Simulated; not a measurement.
# BiCd4P3, BLYP: a self-consistent calculation at fixed positions

Program: an electronic-structure code (development build), plane waves with its own PAW datasets. The cell is a known structure type with other elements put in, at an estimated volume. It was generated, and needn't be a real material.

## Input

Lengths are in Å, energies in eV and positions fractional. Keys for the starting density, mixing and convergence are left out.

```yaml
crystal:
  lattice:
    - [4.316219, 0.0, 0.0]
    - [-2.15811, 3.73796, 0.0]
    - [-2.15811, 1.245987, 11.692944]
  atoms:
    - { symbol: Bi, position: [0.5, 0.5, 0.5] }
    - { symbol: Cd, position: [0.09027, 0.90973, 0.27081] }
    - { symbol: Cd, position: [0.90973, 0.09027, 0.72919] }
    - { symbol: Cd, position: [0.30177, 0.69823, 0.90531] }
    - { symbol: Cd, position: [0.69823, 0.30177, 0.09469] }
    - { symbol: P, position: [0.22904, 0.77096, 0.68712] }
    - { symbol: P, position: [0.77096, 0.22904, 0.31288] }
    - { symbol: P, position: [0.0, 0.0, 0.0] }
kpoints:
  mp_grid: { grid: [5, 5, 2], shift: [0.0, 0.0, 0.0] }
magnetization:
  spin_polarized: false
scf:
  occupations: { method: gaussian, width: 0.0167 }
  lower_state_search: "off"
hamiltonian:
  pseudopotentials: { kind: paw }
  xc: blyp
basis:
  ecutwfc: 420
```

## Result

- Free energy: -47783.0725 eV per cell, -5972.8841 eV per atom (its zero depends on the PAW datasets)
- Energy extrapolated to zero smearing: -47783.0718 eV per cell
- Valence electrons: 110
- k-points at the start of the run: 18
- Spin: not polarised

Electrons near each atom are the smooth valence density's integral over a sphere (radii in Å: Bi 1.40, Cd 1.40, P 1.39). The spheres may overlap, only waves up to 11 Å⁻¹ are summed, and the values aren't ionic charges.

| Atom | Electrons |
|---|---|
| Bi 1 | 12.65 |
| Cd 2 | 18.85 |
| Cd 3 | 18.85 |
| Cd 4 | 18.80 |
| Cd 5 | 18.80 |
| P 6 | 4.52 |
| P 7 | 4.52 |
| P 8 | 4.46 |

Long-wave Fourier components of the smooth valence density, as its integral over the cell times exp(-iG·r), in electrons:

| h k l | d, Å | Re | Im |
|---|---|---|---|
| 0 0 1 | 11.693 | 13.9 | 0.00 |
| 0 0 2 | 5.846 | -10.3 | 0.00 |
| 0 0 3 | 3.898 | 3.33 | 0.00 |
| 0 1 0 | 3.717 | 9.75 | 0.00 |
| 1 -1 -1 | 3.717 | 9.73 | 0.00 |
| 1 0 0 | 3.717 | 9.75 | 0.00 |
| 0 1 1 | 3.656 | -4.21 | 0.00 |
| 1 -1 0 | 3.656 | -4.19 | 0.00 |
| 1 0 -1 | 3.656 | -4.21 | 0.00 |
| 0 1 -1 | 3.439 | 4.40 | 0.00 |
| 1 0 1 | 3.439 | 4.40 | 0.00 |
| 1 -1 -2 | 3.439 | 4.47 | 0.00 |
| 0 1 2 | 3.299 | -59.5 | 0.00 |
| 1 -1 1 | 3.299 | -59.5 | 0.00 |

This state isn't known to be the ground state.
